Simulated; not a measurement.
# Cd2H4O4, a composed functional: a self-consistent calculation at fixed positions

Program: an electronic-structure code (development build), plane waves with its own PAW datasets. The cell comes from a database entry, at a slightly scaled volume.

## Input

Lengths are in Å, energies in eV and positions fractional. Keys for the starting density, mixing and convergence are left out.

```yaml
crystal:
  lattice:
    - [-0.09066, 0.0, 3.41636]
    - [5.686571, 0.0, 0.0]
    - [2.797956, 5.131869, 1.70818]
  atoms:
    - { symbol: Cd, position: [0.84746, 0.84746, 0.30508] }
    - { symbol: Cd, position: [0.15254, 0.15254, 0.69492] }
    - { symbol: H, position: [0.162532, 0.675914, 0.67609] }
    - { symbol: H, position: [0.838622, 0.352004, 0.32391] }
    - { symbol: H, position: [0.832, 0.5, 0.0] }
    - { symbol: O, position: [0.489, 0.115, 0.0] }
    - { symbol: O, position: [0.2154, 0.5994, 0.5592] }
    - { symbol: O, position: [0.7746, 0.1586, 0.4408] }
    - { symbol: H, position: [0.25, 0.666, 0.0] }
    - { symbol: O, position: [0.942, 0.687, 0.0] }
kpoints:
  mp_grid: { grid: [6, 4, 4], shift: [0.0, 0.0, 0.5] }
magnetization:
  spin_polarized: false
scf:
  occupations: { method: cold, width: 0.2577 }
  lower_state_search: "off"
hamiltonian:
  pseudopotentials: { kind: paw }
  xc: { exchange: r2scan, correlation: pbe }
basis:
  ecutwfc: 500
```

## Result

- Free energy: -18872.6472 eV per cell, -1887.2647 eV per atom (its zero depends on the PAW datasets)
- Energy extrapolated to zero smearing: -18872.6472 eV per cell
- Valence electrons: 68
- k-points at the start of the run: 48
- Spin: not polarised

Electrons near each atom are the smooth valence density's integral over a sphere (radii in Å: Cd 1.40, H 0.66, O 0.95). The spheres may overlap, only waves up to 11 Å⁻¹ are summed, and the values aren't ionic charges.

| Atom | Electrons |
|---|---|
| Cd 1 | 18.68 |
| Cd 2 | 18.68 |
| H 3 | 1.06 |
| H 4 | 1.06 |
| H 5 | 0.72 |
| O 6 | 5.55 |
| O 7 | 5.87 |
| O 8 | 5.87 |
| H 9 | 0.83 |
| O 10 | 5.85 |

Long-wave Fourier components of the smooth valence density, as its integral over the cell times exp(-iG·r), in electrons:

| h k l | d, Å | Re | Im |
|---|---|---|---|
| 0 0 1 | 5.132 | -10.0 | 0.00 |
| 0 1 1 | 4.973 | 18.3 | 0.43 |
| 0 1 0 | 4.973 | 18.3 | 0.43 |
| 1 0 0 | 3.241 | 18.4 | 1.32 |
| 1 0 1 | 3.241 | 18.4 | 1.32 |
| 1 -1 0 | 2.963 | 15.0 | -2.01 |
| 0 1 2 | 2.931 | -20.2 | 4.74 |
| 0 1 -1 | 2.931 | -20.2 | 4.74 |
| 1 1 1 | 2.894 | 12.6 | -0.39 |
| 0 2 1 | 2.842 | 25.2 | 1.00 |
| 1 -1 1 | 2.566 | -5.68 | -11.9 |
| 1 -1 -1 | 2.566 | -5.68 | -11.9 |
| 0 0 2 | 2.566 | -4.34 | 0.00 |
| 1 1 0 | 2.521 | -8.20 | 10.4 |

This state isn't known to be the ground state.
